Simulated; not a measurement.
# Sb4S4Ni4, a composed functional: a self-consistent calculation at fixed positions

Program: an electronic-structure code (development build), plane waves with its own PAW datasets. The cell is disordered. It was generated, and needn't be a real material.

## Input

Lengths are in Å, energies in eV and positions fractional. Keys for the starting density, mixing and convergence are left out.

```yaml
crystal:
  lattice:
    - [5.728604, -0.798444, -0.386972]
    - [-0.411718, 6.692928, 0.061319]
    - [-0.573029, 0.505397, 6.221846]
  atoms:
    - { symbol: Sb, position: [0.338838, 0.746658, 0.09428] }
    - { symbol: Sb, position: [0.558417, 0.600627, 0.554334] }
    - { symbol: Sb, position: [0.874407, 0.832978, 0.891629] }
    - { symbol: Sb, position: [0.64198, 0.450317, 0.099726] }
    - { symbol: S, position: [0.284722, 0.133261, 0.982912] }
    - { symbol: S, position: [0.242612, 0.843241, 0.658576] }
    - { symbol: S, position: [0.912429, 0.170917, 0.101576] }
    - { symbol: S, position: [0.018884, 0.184526, 0.644381] }
    - { symbol: Ni, position: [0.614662, 0.208789, 0.744529] }
    - { symbol: Ni, position: [0.647105, 0.010208, 0.391274] }
    - { symbol: Ni, position: [0.308157, 0.242615, 0.367531] }
    - { symbol: Ni, position: [0.059746, 0.542408, 0.409092] }
kpoints:
  mp_grid: { grid: [3, 3, 3], shift: [0.0, 0.0, 0.0] }
magnetization:
  spin_polarized: false
scf:
  occupations: { method: fermi_dirac }
  lower_state_search: "off"
hamiltonian:
  pseudopotentials: { kind: paw }
  xc: { exchange: rpw86, correlation: lyp }
basis:
  ecutwfc: 420
```

## Result

- Free energy: -53256.9918 eV per cell, -4438.0827 eV per atom (its zero depends on the PAW datasets)
- Energy extrapolated to zero smearing: -53256.8356 eV per cell
- Valence electrons: 156
- k-points at the start of the run: 14
- Spin: not polarised

Electrons near each atom are the smooth valence density's integral over a sphere (radii in Å: Sb 1.40, S 1.32, Ni 1.38). The spheres may overlap, only waves up to 11 Å⁻¹ are summed, and the values aren't ionic charges.

| Atom | Electrons |
|---|---|
| Sb 1 | 13.11 |
| Sb 2 | 13.09 |
| Sb 3 | 13.11 |
| Sb 4 | 13.13 |
| S 5 | 5.40 |
| S 6 | 5.24 |
| S 7 | 5.34 |
| S 8 | 5.28 |
| Ni 9 | 17.35 |
| Ni 10 | 17.28 |
| Ni 11 | 17.37 |
| Ni 12 | 17.27 |

Long-wave Fourier components of the smooth valence density, as its integral over the cell times exp(-iG·r), in electrons:

| h k l | d, Å | Re | Im |
|---|---|---|---|
| 0 1 0 | 6.559 | -0.59 | -10.2 |
| 0 0 1 | 6.167 | -16.8 | -12.0 |
| 1 0 0 | 5.615 | -22.3 | 7.65 |
| 1 -1 0 | 4.722 | -6.93 | -3.93 |
| 0 1 1 | 4.644 | 5.42 | 22.2 |
| 1 0 -1 | 4.508 | 21.5 | 5.83 |
| 0 1 -1 | 4.356 | 6.64 | -0.15 |
| 1 -1 -1 | 4.111 | -4.46 | -18.6 |
| 1 1 0 | 3.920 | -2.79 | 20.9 |
| 1 0 1 | 3.869 | -13.3 | 6.46 |
| 1 -1 1 | 3.469 | 19.0 | -10.7 |
| 1 1 -1 | 3.415 | 32.2 | -33.2 |
| 0 2 0 | 3.279 | -9.02 | -17.9 |
| 1 1 1 | 3.211 | 24.9 | 5.75 |

This state isn't known to be the ground state.
